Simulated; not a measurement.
# Te2Li2K2Tb2Cr2O8, PBE: a self-consistent calculation at fixed positions

Program: an electronic-structure code (development build), plane waves with its own PAW datasets. The cell is a stack of two films. It was generated, and needn't be a real material.

## Input

Lengths are in Å, energies in eV and positions fractional. Keys for the starting density, mixing and convergence are left out.

```yaml
crystal:
  lattice:
    - [6.392412, 0.017859, 0.010736]
    - [-2.515798, 7.118808, -0.016162]
    - [0.013644, -0.013672, 8.18439]
  atoms:
    - { symbol: Te, position: [0.176099, 0.092152, 0.10134] }
    - { symbol: Te, position: [0.926644, 0.580547, 0.386776] }
    - { symbol: Li, position: [0.297649, 0.838486, 0.240044] }
    - { symbol: Li, position: [0.792644, 0.840051, 0.249819] }
    - { symbol: K, position: [0.372517, 0.478468, 0.319314] }
    - { symbol: K, position: [0.724358, 0.187292, 0.167077] }
    - { symbol: Tb, position: [0.913395, 0.132596, 0.787732] }
    - { symbol: Tb, position: [0.319862, 0.749031, 0.680351] }
    - { symbol: Cr, position: [0.700014, 0.351165, 0.545384] }
    - { symbol: Cr, position: [0.526636, 0.522635, 0.883538] }
    - { symbol: O, position: [0.514512, 0.518842, 0.568316] }
    - { symbol: O, position: [0.268128, 0.406224, 0.81521] }
    - { symbol: O, position: [0.178516, 0.886391, 0.854592] }
    - { symbol: O, position: [0.641681, 0.771112, 0.825585] }
    - { symbol: O, position: [0.717145, 0.349846, 0.892697] }
    - { symbol: O, position: [0.593374, 0.099064, 0.634723] }
    - { symbol: O, position: [0.04844, 0.985607, 0.607853] }
    - { symbol: O, position: [0.959726, 0.458614, 0.624059] }
kpoints:
  mp_grid: { grid: [3, 3, 3], shift: [0.0, 0.5, 0.0] }
magnetization:
  spin_polarized: false
scf:
  occupations: { method: fermi_dirac }
  lower_state_search: "off"
hamiltonian:
  pseudopotentials: { kind: paw }
  xc: pbe
basis:
  ecutwfc: 420
```

## Result

- Free energy: -48614.7775 eV per cell, -2700.8210 eV per atom (its zero depends on the PAW datasets)
- Energy extrapolated to zero smearing: -48613.8282 eV per cell
- Valence electrons: 170
- k-points at the start of the run: 14
- Spin: not polarised

Electrons near each atom are the smooth valence density's integral over a sphere (radii in Å: Te 1.40, Li 1.40, K 1.40, Tb 1.40, Cr 1.40, O 0.95). The spheres may overlap, only waves up to 11 Å⁻¹ are summed, and the values aren't ionic charges.

| Atom | Electrons |
|---|---|
| Te 1 | 14.13 |
| Te 2 | 14.38 |
| Li 3 | 2.58 |
| Li 4 | 2.54 |
| K 5 | 8.02 |
| K 6 | 7.91 |
| Tb 7 | 16.81 |
| Tb 8 | 16.82 |
| Cr 9 | 14.37 |
| Cr 10 | 14.12 |
| O 11 | 5.53 |
| O 12 | 5.62 |
| O 13 | 5.43 |
| O 14 | 5.56 |
| O 15 | 5.47 |
| O 16 | 5.53 |
| O 17 | 5.40 |
| O 18 | 5.66 |

Long-wave Fourier components of the smooth valence density, as its integral over the cell times exp(-iG·r), in electrons:

| h k l | d, Å | Re | Im |
|---|---|---|---|
| 0 0 1 | 8.184 | -9.35 | 40.5 |
| 0 1 0 | 7.126 | -15.3 | -10.9 |
| 1 0 0 | 6.033 | 0.89 | 5.83 |
| 1 -1 0 | 5.609 | -1.55 | -3.08 |
| 0 1 -1 | 5.383 | 26.1 | -11.7 |
| 0 1 1 | 5.365 | 19.1 | -8.65 |
| 1 0 1 | 4.861 | -4.95 | -19.6 |
| 1 0 -1 | 4.851 | -1.00 | -2.15 |
| 1 -1 1 | 4.636 | 5.64 | 5.81 |
| 1 -1 -1 | 4.617 | 49.0 | 13.7 |
| 0 0 2 | 4.092 | -20.2 | -1.26 |
| 1 1 0 | 3.998 | 49.0 | -21.3 |
| 1 -2 0 | 3.639 | 1.97 | 9.91 |
| 1 1 -1 | 3.593 | -9.29 | -42.9 |

This state isn't known to be the ground state.
